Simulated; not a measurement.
# SbSe4Na3, r2SCAN: a self-consistent calculation at fixed positions

Program: an electronic-structure code (development build), plane waves with its own PAW datasets. The cell is disordered. It was generated, and needn't be a real material.

## Input

Lengths are in Å, energies in eV and positions fractional. Keys for the starting density, mixing and convergence are left out.

```yaml
crystal:
  lattice:
    - [6.585071, 1.550025, 0.304899]
    - [0.16702, 5.666898, -0.687041]
    - [0.722917, -0.868437, 6.258079]
  atoms:
    - { symbol: Sb, position: [0.736966, 0.902094, 0.023037] }
    - { symbol: Se, position: [0.812313, 0.374872, 0.152252] }
    - { symbol: Se, position: [0.155497, 0.862006, 0.144343] }
    - { symbol: Se, position: [0.539949, 0.531914, 0.901948] }
    - { symbol: Se, position: [0.434857, 0.581216, 0.441236] }
    - { symbol: Na, position: [0.690697, 0.984815, 0.543936] }
    - { symbol: Na, position: [0.249211, 0.236834, 0.918276] }
    - { symbol: Na, position: [0.953342, 0.421983, 0.583931] }
kpoints:
  mp_grid: { grid: [3, 4, 3], shift: [0.0, 0.5, 0.0] }
magnetization:
  spin_polarized: false
scf:
  occupations: { method: fermi_dirac, width: 0.022 }
  lower_state_search: "off"
hamiltonian:
  pseudopotentials: { kind: paw }
  xc: r2scan
basis:
  ecutwfc: 500
```

## Result

- Free energy: -32878.9204 eV per cell, -4109.8650 eV per atom (its zero depends on the PAW datasets)
- Energy extrapolated to zero smearing: -32878.9161 eV per cell
- Valence electrons: 106
- k-points at the start of the run: 18
- Spin: not polarised

Electrons near each atom are the smooth valence density's integral over a sphere (radii in Å: Sb 1.40, Se 1.40, Na 1.40). The spheres may overlap, only waves up to 11 Å⁻¹ are summed, and the values aren't ionic charges.

| Atom | Electrons |
|---|---|
| Sb 1 | 12.96 |
| Se 2 | 14.88 |
| Se 3 | 14.79 |
| Se 4 | 14.89 |
| Se 5 | 14.76 |
| Na 6 | 8.20 |
| Na 7 | 8.19 |
| Na 8 | 8.20 |

Long-wave Fourier components of the smooth valence density, as the integral over the cell of the density times exp(-iG·r), in electrons:

| h k l | d, Å | Re | Im |
|---|---|---|---|
| 1 0 0 | 6.426 | -10.0 | 14.0 |
| 0 0 1 | 6.034 | 20.4 | -11.7 |
| 0 1 0 | 5.287 | -15.0 | 6.87 |
| 1 0 1 | 4.913 | 3.89 | -6.01 |
| 1 1 0 | 4.835 | 20.4 | -11.3 |
| 0 1 -1 | 4.720 | 1.35 | 4.25 |
| 1 0 -1 | 4.018 | 4.20 | 13.0 |
| 1 1 -1 | 4.012 | 8.14 | 12.8 |
| 1 -1 1 | 3.626 | 3.65 | -4.17 |
| 1 -1 0 | 3.599 | 8.30 | 9.03 |
| 1 1 1 | 3.572 | -2.80 | -21.9 |
| 0 1 1 | 3.500 | 13.9 | -5.41 |
| 2 0 0 | 3.213 | -9.96 | -2.16 |
| 2 1 0 | 3.191 | -17.8 | -17.0 |

This state isn't known to be the ground state.
